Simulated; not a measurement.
# N2CLi2, PBE: a self-consistent calculation at fixed positions

Program: an electronic-structure code (development build), plane waves with its own PAW datasets. The cell is strained, with displaced atoms. It was generated, and needn't be a real material.

## Input

Lengths are in Å, energies in eV and positions fractional. Keys for the starting density, mixing and convergence are left out.

```yaml
crystal:
  lattice:
    - [0.061425, 3.652755, -0.000333]
    - [3.73348, 0.061425, 0.146594]
    - [1.725134, 1.857482, -4.294418]
  atoms:
    - { symbol: "N", position: [0.129, 0.129582, 0.699225] }
    - { symbol: "N", position: [0.858052, 0.838866, 0.29181] }
    - { symbol: C, position: [0.000125, 0.018301, 0.990618] }
    - { symbol: Li, position: [0.783972, 0.238509, 0.491344] }
    - { symbol: Li, position: [0.256665, 0.768374, 0.516215] }
kpoints:
  mp_grid: { grid: [5, 5, 4], shift: [0.0, 0.5, 0.5] }
magnetization:
  spin_polarized: false
scf:
  occupations: { method: gaussian, width: 0.186 }
  lower_state_search: "off"
hamiltonian:
  pseudopotentials: { kind: paw }
  xc: pbe
basis:
  ecutwfc: 420
```

## Result

- Free energy: -1431.0802 eV per cell, -286.2160 eV per atom (its zero depends on the PAW datasets)
- Energy extrapolated to zero smearing: -1431.0802 eV per cell
- Valence electrons: 20
- k-points at the start of the run: 50
- Spin: not polarised

Electrons near each atom are the smooth valence density's integral over a sphere (radii in Å: N 1.02, C 1.06, Li 1.40). The spheres may overlap, only waves up to 11 Å⁻¹ are summed, and the values aren't ionic charges.

| Atom | Electrons |
|---|---|
| N 1 | 5.30 |
| N 2 | 5.15 |
| C 3 | 4.77 |
| Li 4 | 3.49 |
| Li 5 | 3.56 |

Long-wave Fourier components of the smooth valence density, as the integral over the cell of the density times exp(-iG·r), in electrons:

| h k l | d, Å | Re | Im |
|---|---|---|---|
| 0 0 1 | 4.357 | -4.14 | 0.17 |
| 0 1 0 | 3.526 | 7.64 | 0.19 |
| 1 0 1 | 3.370 | 6.36 | 0.45 |
| 1 0 0 | 3.365 | 7.73 | 0.16 |
| 0 1 1 | 3.331 | 6.03 | 0.49 |
| 1 1 1 | 2.651 | 4.44 | 1.54 |
| 1 -1 0 | 2.565 | 4.28 | 0.22 |
| 0 1 -1 | 2.383 | -3.71 | -0.65 |
| 1 1 0 | 2.322 | 3.72 | -0.83 |
| 1 0 2 | 2.276 | -3.77 | -0.27 |
| 1 0 -1 | 2.271 | -3.81 | -0.13 |
| 1 -1 1 | 2.266 | 2.83 | -0.10 |
| 1 1 2 | 2.212 | 2.58 | -0.93 |
| 0 1 2 | 2.208 | -2.47 | -0.75 |

This state isn't known to be the ground state.
